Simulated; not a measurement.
# La2GeMgO6, a composed functional: a self-consistent calculation at fixed positions

Program: an electronic-structure code (development build), plane waves with its own PAW datasets. The cell is strained, with displaced atoms. It was generated, and needn't be a real material.

## Input

Lengths are in Å, energies in eV and positions fractional. Keys for the starting density, mixing and convergence are left out.

```yaml
crystal:
  lattice:
    - [2.728413, 1.537755, 4.370282]
    - [-2.735263, 1.560736, 4.366301]
    - [0.016477, -3.173909, 4.395302]
  atoms:
    - { symbol: La, position: [0.787427, 0.736078, 0.726686] }
    - { symbol: Ge, position: [0.512015, 0.447637, 0.496118] }
    - { symbol: Mg, position: [0.038452, 0.953906, 0.991316] }
    - { symbol: O, position: [0.758515, 0.216257, 0.774015] }
    - { symbol: O, position: [0.757575, 0.721022, 0.266735] }
    - { symbol: O, position: [0.219232, 0.777939, 0.689509] }
    - { symbol: O, position: [0.234305, 0.304705, 0.706353] }
    - { symbol: O, position: [0.726409, 0.226739, 0.295235] }
    - { symbol: O, position: [0.295997, 0.742871, 0.191789] }
    - { symbol: La, position: [0.24019, 0.267176, 0.274334] }
kpoints:
  mp_grid: { grid: [4, 4, 4], shift: [0.0, 0.5, 0.5] }
magnetization:
  spin_polarized: false
scf:
  occupations: { method: methfessel_paxton, width: 0.0297 }
  lower_state_search: "off"
hamiltonian:
  pseudopotentials: { kind: paw }
  xc: { exchange: r2scan, correlation: pbe }
basis:
  ecutwfc: 500
```

## Result

- Free energy: -22181.7228 eV per cell, -2218.1723 eV per atom (its zero depends on the PAW datasets)
- Energy extrapolated to zero smearing: -22181.7228 eV per cell
- Valence electrons: 82
- k-points at the start of the run: 32
- Spin: not polarised

Electrons near each atom are the smooth valence density's integral over a sphere (radii in Å: La 1.40, Ge 1.40, Mg 1.40, O 0.95). The spheres may overlap, only waves up to 11 Å⁻¹ are summed, and the values aren't ionic charges.

| Atom | Electrons |
|---|---|
| La 1 | 8.21 |
| Ge 2 | 15.51 |
| Mg 3 | 10.75 |
| O 4 | 5.78 |
| O 5 | 5.79 |
| O 6 | 5.83 |
| O 7 | 6.00 |
| O 8 | 5.99 |
| O 9 | 5.85 |
| La 10 | 8.19 |

Long-wave Fourier components of the smooth valence density, as its integral over the cell times exp(-iG·r), in electrons:

| h k l | d, Å | Re | Im |
|---|---|---|---|
| 0 0 1 | 4.460 | -7.83 | 0.13 |
| 0 1 0 | 4.454 | -4.22 | -0.83 |
| 1 0 0 | 4.429 | -1.52 | -0.97 |
| 1 1 1 | 4.377 | -2.75 | -2.65 |
| 1 0 1 | 3.860 | 16.2 | 2.89 |
| 0 1 1 | 3.837 | 16.5 | 8.62 |
| 1 1 0 | 3.813 | 17.1 | 5.87 |
| 0 1 -1 | 2.738 | 13.9 | 4.95 |
| 1 -1 0 | 2.732 | 12.2 | -5.74 |
| 1 0 -1 | 2.718 | 12.9 | -6.15 |
| 1 1 2 | 2.710 | 14.9 | 0.79 |
| 1 2 1 | 2.691 | 11.7 | 7.49 |
| 2 1 1 | 2.688 | 12.7 | 3.13 |
| 1 -1 1 | 2.338 | -3.33 | 0.65 |

This state isn't known to be the ground state.
